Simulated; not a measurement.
# Cd2Al4S8, PBE: a self-consistent calculation at fixed positions

Program: an electronic-structure code (development build), plane waves with its own PAW datasets. The cell is a known structure type with other elements put in, then strained and with its atoms displaced. It was generated, and needn't be a real material.

## Input

Lengths are in Å, energies in eV and positions fractional. Keys for the starting density, mixing and convergence are left out.

```yaml
crystal:
  lattice:
    - [-0.015124, 5.095865, 4.960251]
    - [5.154762, -0.16615, 5.111277]
    - [4.974363, 5.066492, 0.014249]
  atoms:
    - { symbol: Cd, position: [0.992065, 0.008955, 0.94874] }
    - { symbol: Cd, position: [0.237003, 0.237319, 0.304651] }
    - { symbol: Al, position: [0.628779, 0.606121, 0.64143] }
    - { symbol: Al, position: [0.128439, 0.639393, 0.619907] }
    - { symbol: Al, position: [0.533586, 0.656462, 0.164513] }
    - { symbol: Al, position: [0.608708, 0.125988, 0.60512] }
    - { symbol: S, position: [0.354396, 0.385078, 0.424683] }
    - { symbol: S, position: [0.389566, 0.828303, 0.904433] }
    - { symbol: S, position: [0.384734, 0.389779, 0.839501] }
    - { symbol: S, position: [0.868379, 0.405069, 0.852097] }
    - { symbol: S, position: [0.780336, 0.404369, 0.44068] }
    - { symbol: S, position: [0.911253, 0.854945, 0.789642] }
    - { symbol: S, position: [0.397858, 0.843829, 0.405716] }
    - { symbol: S, position: [0.831755, 0.863062, 0.409018] }
kpoints:
  mp_grid: { grid: [3, 3, 3], shift: [0.0, 0.5, 0.5] }
magnetization:
  spin_polarized: false
scf:
  occupations: { method: fermi_dirac }
  lower_state_search: "off"
hamiltonian:
  pseudopotentials: { kind: paw }
  xc: pbe
basis:
  ecutwfc: 420
```

## Result

- Free energy: -25884.3177 eV per cell, -1848.8798 eV per atom (its zero depends on the PAW datasets)
- Energy extrapolated to zero smearing: -25884.3177 eV per cell
- Valence electrons: 100
- k-points at the start of the run: 14
- Spin: not polarised

Electrons near each atom are the smooth valence density's integral over a sphere (radii in Å: Cd 1.40, Al 1.40, S 1.32). The spheres may overlap, only waves up to 11 Å⁻¹ are summed, and the values aren't ionic charges.

| Atom | Electrons |
|---|---|
| Cd 1 | 18.96 |
| Cd 2 | 18.91 |
| Al 3 | 2.85 |
| Al 4 | 2.79 |
| Al 5 | 2.40 |
| Al 6 | 2.25 |
| S 7 | 5.72 |
| S 8 | 5.58 |
| S 9 | 5.46 |
| S 10 | 5.47 |
| S 11 | 5.59 |
| S 12 | 5.68 |
| S 13 | 5.60 |
| S 14 | 5.46 |

Long-wave Fourier components of the smooth valence density, as its integral over the cell times exp(-iG·r), in electrons:

| h k l | d, Å | Re | Im |
|---|---|---|---|
| 0 1 0 | 6.066 | 12.2 | -11.7 |
| 1 0 0 | 5.829 | 12.5 | -12.9 |
| 1 1 1 | 5.811 | 16.4 | 18.2 |
| 0 0 1 | 5.786 | 1.60 | -2.53 |
| 1 0 1 | 5.160 | -0.28 | 10.2 |
| 0 1 1 | 5.067 | 1.09 | 6.58 |
| 1 1 0 | 5.025 | 2.61 | -2.56 |
| 1 -1 0 | 3.685 | 31.1 | 1.38 |
| 0 1 -1 | 3.648 | 27.5 | 2.58 |
| 1 2 1 | 3.627 | 29.8 | 2.46 |
| 2 1 1 | 3.554 | 28.5 | 3.42 |
| 1 1 2 | 3.550 | 26.3 | -2.53 |
| 1 0 -1 | 3.513 | 28.7 | -3.39 |
| 1 -1 1 | 3.164 | 7.85 | -6.38 |

This state isn't known to be the ground state.
